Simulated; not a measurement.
# Fe4Si4Rb2, a composed functional: a self-consistent calculation at fixed positions

Program: an electronic-structure code (development build), plane waves with its own PAW datasets. The cell is a known structure type with other elements put in, at an estimated volume. It was generated, and needn't be a real material.

## Input

Lengths are in Å, energies in eV and positions fractional. Keys for the starting density, mixing and convergence are left out.

```yaml
crystal:
  lattice:
    - [3.35288858, 2.75968458, 0.0]
    - [3.35288858, -2.75968458, 0.0]
    - [0.0, 0.0, -11.6886843]
  atoms:
    - { symbol: Fe, position: [0.2038, 0.2038, 0.0] }
    - { symbol: Fe, position: [0.7962, 0.7962, 0.5] }
    - { symbol: Fe, position: [0.7962, 0.7962, 0.0] }
    - { symbol: Fe, position: [0.2038, 0.2038, 0.5] }
    - { symbol: Si, position: [0.3117, 0.6883, 0.432] }
    - { symbol: Si, position: [0.6883, 0.3117, 0.932] }
    - { symbol: Si, position: [0.6883, 0.3117, 0.568] }
    - { symbol: Si, position: [0.3117, 0.6883, 0.068] }
    - { symbol: Rb, position: [0.2027, 0.7973, 0.75] }
    - { symbol: Rb, position: [0.7973, 0.2027, 0.25] }
kpoints:
  mp_grid: { grid: [4, 4, 2], shift: [0.0, 0.0, 0.0] }
magnetization:
  spin_polarized: false
scf:
  occupations: { method: fermi_dirac }
  lower_state_search: "off"
hamiltonian:
  pseudopotentials: { kind: paw }
  xc:
    exchange: { pbe: { weight: 1.0, kappa: 1.285, mu: 0.2116 } }
    correlation: pbesol
basis:
  ecutwfc: 420
```

## Result

- Free energy: -27045.2477 eV per cell, -2704.5248 eV per atom (its zero depends on the PAW datasets)
- Energy extrapolated to zero smearing: -27044.9727 eV per cell
- Valence electrons: 98
- k-points at the start of the run: 14
- Spin: not polarised

Electrons near each atom are the smooth valence density's integral over a sphere (radii in Å: Fe 1.40, Si 1.40, Rb 1.40). The spheres may overlap, only waves up to 11 Å⁻¹ are summed, and the values aren't ionic charges.

| Atom | Electrons |
|---|---|
| Fe 1 | 15.84 |
| Fe 2 | 15.84 |
| Fe 3 | 15.84 |
| Fe 4 | 15.84 |
| Si 5 | 3.52 |
| Si 6 | 3.52 |
| Si 7 | 3.52 |
| Si 8 | 3.52 |
| Rb 9 | 7.49 |
| Rb 10 | 7.49 |

Long-wave Fourier components of the smooth valence density, as its integral over the cell times exp(-iG·r), in electrons:

| h k l | d, Å | Re | Im |
|---|---|---|---|
| 0 0 2 | 5.844 | 51.7 | 0.00 |
| 0 1 0 | 4.261 | 15.6 | 0.00 |
| 1 0 0 | 4.261 | 15.6 | 0.00 |
| 0 1 1 | 4.004 | -7.78 | 0.00 |
| 0 1 -1 | 4.004 | 7.78 | 0.00 |
| 1 0 1 | 4.004 | 7.78 | 0.00 |
| 1 0 -1 | 4.004 | -7.78 | 0.00 |
| 0 1 2 | 3.443 | 9.74 | 0.00 |
| 0 1 -2 | 3.443 | 9.74 | 0.00 |
| 1 0 2 | 3.443 | 9.74 | 0.00 |
| 1 0 -2 | 3.443 | 9.74 | 0.00 |
| 1 1 0 | 3.353 | -25.6 | 0.00 |
| 0 0 4 | 2.922 | 52.6 | 0.00 |
| 1 1 2 | 2.908 | -43.0 | 0.00 |

This state isn't known to be the ground state.
